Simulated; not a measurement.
# Ru2F6, a composed functional: a self-consistent calculation at fixed positions

Program: an electronic-structure code (development build), plane waves with its own PAW datasets. The cell is strained, with displaced atoms. It was generated, and needn't be a real material.

## Input

Lengths are in Å, energies in eV and positions fractional. Keys for the starting density, mixing and convergence are left out.

```yaml
crystal:
  lattice:
    - [-0.027393, -2.740017, 4.021056]
    - [2.263377, -1.644136, -4.076882]
    - [3.024857, 1.636964, 4.035912]
  atoms:
    - { symbol: Ru, position: [0.013829, 0.996043, 0.005369] }
    - { symbol: Ru, position: [0.489683, 0.493541, 0.506164] }
    - { symbol: F, position: [0.388631, 0.907025, 0.755056] }
    - { symbol: F, position: [0.115612, 0.257932, 0.759954] }
    - { symbol: F, position: [0.739172, 0.595984, 0.749503] }
    - { symbol: F, position: [0.605543, 0.12167, 0.250871] }
    - { symbol: F, position: [0.879719, 0.748759, 0.255748] }
    - { symbol: F, position: [0.251353, 0.404308, 0.23605] }
kpoints:
  mp_grid: { grid: [5, 5, 4], shift: [0.0, 0.5, 0.5] }
magnetization:
  spin_polarized: false
scf:
  occupations: { method: cold, width: 0.0166 }
  lower_state_search: "off"
hamiltonian:
  pseudopotentials: { kind: paw }
  xc: { exchange: { rpbe: 0.86, slater: 0.14 }, correlation: pbe }
basis:
  ecutwfc: 420
```

## Result

- Free energy: -16557.7759 eV per cell, -2069.7220 eV per atom (its zero depends on the PAW datasets)
- Energy extrapolated to zero smearing: -16557.7761 eV per cell
- Valence electrons: 74
- k-points at the start of the run: 50
- Spin: not polarised

Electrons near each atom are the smooth valence density's integral over a sphere (radii in Å: Ru 1.40, F 0.96). The spheres may overlap, only waves up to 11 Å⁻¹ are summed, and the values aren't ionic charges.

| Atom | Electrons |
|---|---|
| Ru 1 | 15.93 |
| Ru 2 | 15.87 |
| F 3 | 6.81 |
| F 4 | 6.77 |
| F 5 | 6.78 |
| F 6 | 6.78 |
| F 7 | 6.78 |
| F 8 | 6.78 |

Long-wave Fourier components of the smooth valence density, as its integral over the cell times exp(-iG·r), in electrons:

| h k l | d, Å | Re | Im |
|---|---|---|---|
| 0 0 1 | 4.488 | 0.86 | 0.07 |
| 0 1 0 | 4.072 | -0.91 | -1.03 |
| 1 0 0 | 4.047 | -0.95 | -1.80 |
| 1 -1 1 | 4.045 | 0.71 | -0.61 |
| 0 1 -1 | 3.642 | 23.8 | 0.37 |
| 1 -1 0 | 3.592 | 24.7 | -1.74 |
| 1 0 1 | 3.552 | 25.1 | -2.16 |
| 1 0 -1 | 2.652 | 13.8 | -0.40 |
| 1 -1 2 | 2.635 | 14.7 | -1.45 |
| 0 1 1 | 2.630 | 14.7 | -0.38 |
| 1 -2 1 | 2.472 | 0.02 | -3.16 |
| 1 1 0 | 2.460 | 1.75 | 0.37 |
| 2 -1 1 | 2.433 | 2.67 | -2.63 |
| 0 1 -2 | 2.296 | 0.94 | -0.55 |

This state isn't known to be the ground state.
